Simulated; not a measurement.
# CrPb3, r2SCAN: a self-consistent calculation at fixed positions

Program: an electronic-structure code (development build), plane waves with its own PAW datasets. The cell is a known structure type with other elements put in, at an estimated volume. It was generated, and needn't be a real material.

## Input

Lengths are in Å, energies in eV and positions fractional. Keys for the starting density, mixing and convergence are left out.

```yaml
crystal:
  lattice:
    - [4.603457, 0.0, 0.0]
    - [0.0, 4.603457, 0.0]
    - [0.0, 0.0, 4.603457]
  atoms:
    - { symbol: Cr, position: [0.0, 0.0, 0.0] }
    - { symbol: Pb, position: [0.0, 0.5, 0.5] }
    - { symbol: Pb, position: [0.5, 0.0, 0.5] }
    - { symbol: Pb, position: [0.5, 0.5, 0.0] }
kpoints:
  mp_grid: { grid: [4, 4, 4], shift: [0.5, 0.5, 0.5] }
magnetization:
  spin_polarized: false
scf:
  occupations: { method: methfessel_paxton, width: 0.074 }
  lower_state_search: "off"
hamiltonian:
  pseudopotentials: { kind: paw }
  xc: r2scan
basis:
  ecutwfc: 500
```

## Result

- Free energy: -39141.0773 eV per cell, -9785.2693 eV per atom (its zero depends on the PAW datasets)
- Energy extrapolated to zero smearing: -39141.0772 eV per cell
- Valence electrons: 56
- k-points at the start of the run: 4
- Spin: not polarised

Electrons near each atom are the smooth valence density's integral over a sphere (radii in Å: Cr 1.40, Pb 1.40). The spheres may overlap, only waves up to 11 Å⁻¹ are summed, and the values aren't ionic charges.

| Atom | Electrons |
|---|---|
| Cr 1 | 12.81 |
| Pb 2 | 12.09 |
| Pb 3 | 12.09 |
| Pb 4 | 12.09 |

Long-wave Fourier components of the smooth valence density, as its integral over the cell times exp(-iG·r), in electrons:

| h k l | d, Å | Re | Im |
|---|---|---|---|
| 0 0 1 | 4.604 | 1.17 | 0.00 |
| 0 1 0 | 4.604 | 1.17 | 0.00 |
| 1 0 0 | 4.604 | 1.17 | 0.00 |
| 0 1 1 | 3.255 | 1.65 | 0.00 |
| 0 1 -1 | 3.255 | 1.65 | 0.00 |
| 1 0 1 | 3.255 | 1.65 | 0.00 |
| 1 0 -1 | 3.255 | 1.65 | 0.00 |
| 1 1 0 | 3.255 | 1.65 | 0.00 |
| 1 -1 0 | 3.255 | 1.65 | 0.00 |
| 1 1 1 | 2.658 | 28.1 | 0.00 |
| 1 1 -1 | 2.658 | 28.1 | 0.00 |
| 1 -1 1 | 2.658 | 28.1 | 0.00 |
| 1 -1 -1 | 2.658 | 28.1 | 0.00 |
| 0 0 2 | 2.302 | 23.7 | 0.00 |

A later search on this cell and these settings reached a state 2.2 meV per atom lower, so the state above isn't the ground state.
